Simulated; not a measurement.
# In2Ge4Pr4, PBE +U: a self-consistent calculation at fixed positions

Program: an electronic-structure code (development build), plane waves with its own PAW datasets. The cell is strained, with displaced atoms. It was generated, and needn't be a real material.

## Input

Lengths are in Å, energies in eV and positions fractional. Keys for the starting density, mixing and convergence are left out.

```yaml
crystal:
  lattice:
    - [7.325482, 0.00572, -0.059581]
    - [0.00572, 7.246999, -9.5e-05]
    - [-0.034386, -5.5e-05, 4.254404]
  atoms:
    - { symbol: In, position: [0.992349, 0.005461, 0.998257] }
    - { symbol: In, position: [0.513775, 0.493535, 0.988978] }
    - { symbol: Ge, position: [0.374383, 0.878106, 0.997449] }
    - { symbol: Ge, position: [0.111978, 0.392192, 0.020096] }
    - { symbol: Ge, position: [0.639203, 0.127084, 0.984818] }
    - { symbol: Ge, position: [0.882358, 0.607416, 0.992033] }
    - { symbol: Pr, position: [0.177858, 0.659711, 0.503468], spin: 2.0 }
    - { symbol: Pr, position: [0.333712, 0.178856, 0.498999], spin: 2.0 }
    - { symbol: Pr, position: [0.821595, 0.323902, 0.512469], spin: 2.0 }
    - { symbol: Pr, position: [0.692351, 0.82456, 0.504497], spin: 2.0 }
kpoints:
  mp_grid: { grid: [3, 3, 4], shift: [0.0, 0.0, 0.5] }
magnetization:
  spin_polarized: true
scf:
  occupations: { method: cold, width: 0.0269 }
hamiltonian:
  pseudopotentials: { kind: paw }
  xc: pbe
  hubbard: { projectors: atomic, sites: [{ species: Pr, l: f, u_eff: 4.66 }] }
basis:
  ecutwfc: 420
```

## Result

- Free energy: -56116.8608 eV per cell, -5611.6861 eV per atom (its zero depends on the PAW datasets)
- Energy extrapolated to zero smearing: -56116.8606 eV per cell
- Valence electrons: 134
- k-points at the start of the run: 18
- Spin: collinear
- Total spin moment of the cell: about 8.4 μB

Electrons near each atom are the smooth valence density's integral over a sphere (radii in Å: In 1.40, Ge 1.40, Pr 1.40). The spheres may overlap, only waves up to 11 Å⁻¹ are summed, and the values aren't ionic charges. The spin moments are the program's own, from other spheres that don't overlap.

| Atom | Electrons | Spin moment, μB |
|---|---|---|
| In 1 | 11.49 | 0.00 |
| In 2 | 11.51 | 0.00 |
| Ge 3 | 13.07 | 0.00 |
| Ge 4 | 13.29 | -0.01 |
| Ge 5 | 13.20 | -0.01 |
| Ge 6 | 13.31 | -0.01 |
| Pr 7 | 10.50 | 1.99 |
| Pr 8 | 10.48 | 2.02 |
| Pr 9 | 10.54 | 1.96 |
| Pr 10 | 10.50 | 1.99 |

Long-wave Fourier components of the smooth valence density, as its integral over the cell times exp(-iG·r), in electrons:

| h k l | d, Å | Re | Im |
|---|---|---|---|
| 1 0 0 | 7.325 | 2.25 | 3.48 |
| 0 1 0 | 7.247 | -2.97 | -1.87 |
| 1 1 0 | 5.156 | -10.2 | 1.44 |
| 1 -1 0 | 5.148 | -14.7 | 0.22 |
| 0 0 1 | 4.254 | 31.8 | 2.20 |
| 1 0 -1 | 3.705 | 4.17 | 3.27 |
| 0 1 -1 | 3.669 | -0.35 | -1.13 |
| 0 1 1 | 3.669 | -1.15 | 0.29 |
| 2 0 0 | 3.662 | 0.51 | 1.05 |
| 1 0 1 | 3.653 | -0.99 | -0.10 |
| 0 2 0 | 3.623 | 6.50 | -0.44 |
| 1 1 -1 | 3.300 | 2.75 | -4.09 |
| 1 -1 -1 | 3.298 | -4.43 | 0.85 |
| 2 1 0 | 3.271 | -12.8 | 2.40 |

This state isn't known to be the ground state. An open f shell has many self-consistent states, and a run often ends in a higher one.
